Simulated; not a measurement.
# Li4O8W2, a composed functional: a self-consistent calculation at fixed positions

Program: an electronic-structure code (development build), plane waves with its own PAW datasets. The cell is disordered. It was generated, and needn't be a real material.

## Input

Lengths are in Å, energies in eV and positions fractional. Keys for the starting density, mixing and convergence are left out.

```yaml
crystal:
  lattice:
    - [5.694229, -0.436653, -0.891495]
    - [-0.131841, 5.126378, -0.793948]
    - [-0.503263, -0.074519, 5.611908]
  atoms:
    - { symbol: Li, position: [0.477635, 0.548994, 0.93344] }
    - { symbol: Li, position: [0.733343, 0.429079, 0.593954] }
    - { symbol: Li, position: [0.562628, 0.997177, 0.286085] }
    - { symbol: Li, position: [0.140781, 0.990272, 0.998055] }
    - { symbol: O, position: [0.102325, 0.422817, 0.785779] }
    - { symbol: O, position: [0.273707, 0.680611, 0.188685] }
    - { symbol: O, position: [0.878428, 0.987855, 0.640475] }
    - { symbol: O, position: [0.346292, 0.359193, 0.198531] }
    - { symbol: O, position: [0.220731, 0.715914, 0.482352] }
    - { symbol: O, position: [0.049696, 0.188409, 0.511303] }
    - { symbol: O, position: [0.81121, 0.740267, 0.914651] }
    - { symbol: O, position: [0.303811, 0.410138, 0.541779] }
    - { symbol: W, position: [0.917845, 0.413797, 0.175999] }
    - { symbol: W, position: [0.522115, 0.025658, 0.776321] }
kpoints:
  mp_grid: { grid: [3, 4, 4], shift: [0.0, 0.0, 0.0] }
magnetization:
  spin_polarized: false
scf:
  occupations: { method: cold, width: 0.2471 }
  lower_state_search: "off"
hamiltonian:
  pseudopotentials: { kind: paw }
  xc: { exchange: { slater: 0.11, b88: 0.89 }, correlation: vwn5 }
basis:
  ecutwfc: 420
```

## Result

- Free energy: -26330.7085 eV per cell, -1880.7649 eV per atom (its zero depends on the PAW datasets)
- Energy extrapolated to zero smearing: -26330.7034 eV per cell
- Valence electrons: 88
- k-points at the start of the run: 26
- Spin: not polarised

Electrons near each atom are the smooth valence density's integral over a sphere (radii in Å: Li 1.40, O 0.95, W 1.40). The spheres may overlap, only waves up to 11 Å⁻¹ are summed, and the values aren't ionic charges.

| Atom | Electrons |
|---|---|
| Li 1 | 3.27 |
| Li 2 | 2.86 |
| Li 3 | 2.75 |
| Li 4 | 2.96 |
| O 5 | 5.41 |
| O 6 | 5.49 |
| O 7 | 5.45 |
| O 8 | 5.44 |
| O 9 | 5.45 |
| O 10 | 5.43 |
| O 11 | 5.51 |
| O 12 | 5.44 |
| W 13 | 11.86 |
| W 14 | 11.95 |

Long-wave Fourier components of the smooth valence density, as its integral over the cell times exp(-iG·r), in electrons:

| h k l | d, Å | Re | Im |
|---|---|---|---|
| 1 0 0 | 5.569 | 6.11 | -8.07 |
| 0 0 1 | 5.372 | -0.64 | 4.52 |
| 0 1 0 | 5.082 | -7.26 | -5.95 |
| 1 0 -1 | 4.486 | 4.60 | 13.0 |
| 0 1 -1 | 4.095 | -2.57 | -10.6 |
| 1 -1 0 | 4.002 | -8.92 | 13.7 |
| 1 1 0 | 3.547 | -8.77 | 6.23 |
| 1 1 -1 | 3.467 | -3.16 | 5.28 |
| 1 0 1 | 3.449 | -9.98 | 3.57 |
| 0 1 1 | 3.389 | -4.29 | 18.7 |
| 1 -1 -1 | 3.268 | -0.35 | -12.2 |
| 1 -1 1 | 3.154 | -3.87 | -2.09 |
| 2 0 0 | 2.785 | 0.03 | 7.93 |
| 2 0 -1 | 2.782 | -4.98 | -2.95 |

This state isn't known to be the ground state.
